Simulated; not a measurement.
# As2Rh2La2, HSE06: a self-consistent calculation at fixed positions

Program: an electronic-structure code (development build), plane waves with its own PAW datasets. The cell is strained, with displaced atoms. It was generated, and needn't be a real material.

## Input

Lengths are in Å, energies in eV and positions fractional. Keys for the starting density, mixing and convergence are left out.

```yaml
crystal:
  lattice:
    - [0.038293, 4.14858, -0.067927]
    - [4.232515, 0.038293, -0.009635]
    - [2.152606, 2.214706, -7.424848]
  atoms:
    - { symbol: As, position: [0.019397, 0.010114, 0.973523] }
    - { symbol: As, position: [0.773053, 0.264401, 0.501645] }
    - { symbol: Rh, position: [0.191295, 0.181884, 0.65669], spin: 1.0 }
    - { symbol: Rh, position: [0.931028, 0.414266, 0.16402], spin: 1.0 }
    - { symbol: La, position: [0.599336, 0.582799, 0.845034] }
    - { symbol: La, position: [0.347226, 0.827308, 0.342509] }
kpoints:
  mp_grid: { grid: [3, 3, 1], shift: [0, 0, 0] }
magnetization:
  spin_polarized: true
scf:
  occupations: { method: fermi_dirac }
hamiltonian:
  pseudopotentials: { kind: paw }
  xc: hse06
basis:
  ecutwfc: 420
```

## Result

The hybrid ran on the mesh above. Its free energy and density were then corrected to a 5×5×3 mesh, by adding the change that a PBE run showed between the two meshes.

- Free energy: -35040.9260 eV per cell, -5840.1543 eV per atom (its zero depends on the PAW datasets)
- Valence electrons: 86
- k-points at the start of the run: 5
- Spin: collinear, with every site's spin moment under 0.01 μB

Electrons near each atom are the smooth valence density's integral over a sphere (radii in Å: As 1.40, Rh 1.40, La 1.40). The spheres may overlap, only waves up to 11 Å⁻¹ are summed, and the values aren't ionic charges.

| Atom | Electrons |
|---|---|
| As 1 | 14.41 |
| As 2 | 14.48 |
| Rh 3 | 16.66 |
| Rh 4 | 16.42 |
| La 5 | 8.18 |
| La 6 | 8.15 |

Long-wave Fourier components of the smooth valence density, as its integral over the cell times exp(-iG·r), in electrons:

| h k l | d, Å | Re | Im |
|---|---|---|---|
| 0 0 1 | 7.383 | -0.67 | 1.98 |
| 0 1 1 | 4.073 | 5.85 | 22.5 |
| 0 1 0 | 4.064 | 2.51 | -23.0 |
| 1 0 1 | 4.026 | 20.6 | -4.35 |
| 1 0 0 | 3.958 | 21.7 | 2.18 |
| 0 0 2 | 3.692 | 7.28 | -9.10 |
| 1 0 2 | 3.224 | 3.22 | -3.69 |
| 0 1 2 | 3.216 | -8.03 | -0.63 |
| 0 1 -1 | 3.202 | -4.89 | 2.45 |
| 1 0 -1 | 3.121 | 3.15 | 4.44 |
| 1 1 1 | 2.989 | 0.11 | 0.64 |
| 1 -1 0 | 2.935 | 0.05 | 0.54 |
| 1 1 2 | 2.796 | 14.7 | 22.4 |
| 1 -1 1 | 2.747 | 13.9 | 23.1 |

This state isn't known to be the ground state.
